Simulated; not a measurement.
# Se4As3ClNd4, a composed functional: a self-consistent calculation at fixed positions

Program: an electronic-structure code (development build), plane waves with its own PAW datasets. The cell is a crystal's, with a point defect. It was generated, and needn't be a real material.

## Input

Lengths are in Å, energies in eV and positions fractional. Keys for the starting density, mixing and convergence are left out.

```yaml
crystal:
  lattice:
    - [4.07574, 0.120485, -0.012119]
    - [0.1205, 3.901412, -0.032023]
    - [-0.052984, -0.13999, 17.703527]
  atoms:
    - { symbol: Se, position: [0.232027, 0.732735, 0.180902] }
    - { symbol: Se, position: [0.273251, 0.769751, 0.692798] }
    - { symbol: Se, position: [0.76177, 0.285938, 0.816762] }
    - { symbol: Se, position: [0.754377, 0.226722, 0.316516] }
    - { symbol: As, position: [0.221218, 0.2323, 0.004766] }
    - { symbol: As, position: [0.25656, 0.246478, 0.49951] }
    - { symbol: Cl, position: [0.768857, 0.750795, 0.005284] }
    - { symbol: As, position: [0.729425, 0.776346, 0.4996] }
    - { symbol: Nd, position: [0.252834, 0.715881, 0.354882] }
    - { symbol: Nd, position: [0.220922, 0.755449, 0.866684] }
    - { symbol: Nd, position: [0.74013, 0.2476, 0.64315] }
    - { symbol: Nd, position: [0.753704, 0.255054, 0.146024] }
kpoints:
  mp_grid: { grid: [5, 5, 1], shift: [0.5, 0.5, 0.0] }
magnetization:
  spin_polarized: false
scf:
  occupations: { method: fermi_dirac }
  lower_state_search: standard
hamiltonian:
  pseudopotentials: { kind: paw }
  xc: { exchange: r2scan, correlation: pbesol }
basis:
  ecutwfc: 500
```

## Result

- Free energy: -67064.7000 eV per cell, -5588.7250 eV per atom (its zero depends on the PAW datasets)
- Energy extrapolated to zero smearing: -67064.0097 eV per cell
- Valence electrons: 172
- k-points at the start of the run: 13
- Spin: not polarised

Electrons near each atom are the smooth valence density's integral over a sphere (radii in Å: Se 1.40, As 1.40, Cl 1.28, Nd 1.40). The spheres may overlap, only waves up to 11 Å⁻¹ are summed, and the values aren't ionic charges.

| Atom | Electrons |
|---|---|
| Se 1 | 15.30 |
| Se 2 | 15.22 |
| Se 3 | 15.24 |
| Se 4 | 15.28 |
| As 5 | 13.94 |
| As 6 | 13.99 |
| Cl 7 | 6.23 |
| As 8 | 13.99 |
| Nd 9 | 11.50 |
| Nd 10 | 11.49 |
| Nd 11 | 11.46 |
| Nd 12 | 11.52 |

Long-wave Fourier components of the smooth valence density, as its integral over the cell times exp(-iG·r), in electrons:

| h k l | d, Å | Re | Im |
|---|---|---|---|
| 0 0 1 | 17.702 | -6.28 | -1.10 |
| 0 0 2 | 8.851 | -3.25 | 0.15 |
| 0 0 3 | 5.901 | -7.83 | -2.25 |
| 0 0 4 | 4.425 | 4.30 | 0.38 |
| 1 0 0 | 4.070 | 2.68 | -6.81 |
| 1 0 -1 | 3.971 | 8.03 | -6.40 |
| 1 0 1 | 3.962 | 7.53 | -10.1 |
| 0 1 0 | 3.896 | 1.00 | -7.12 |
| 0 1 -1 | 3.817 | -2.24 | -5.60 |
| 0 1 1 | 3.792 | -3.40 | -4.88 |
| 1 0 -2 | 3.705 | 4.62 | -9.95 |
| 1 0 2 | 3.691 | -4.34 | -4.84 |
| 0 1 -2 | 3.587 | 0.25 | -4.80 |
| 0 1 2 | 3.545 | 8.12 | -8.80 |

This state isn't known to be the ground state.
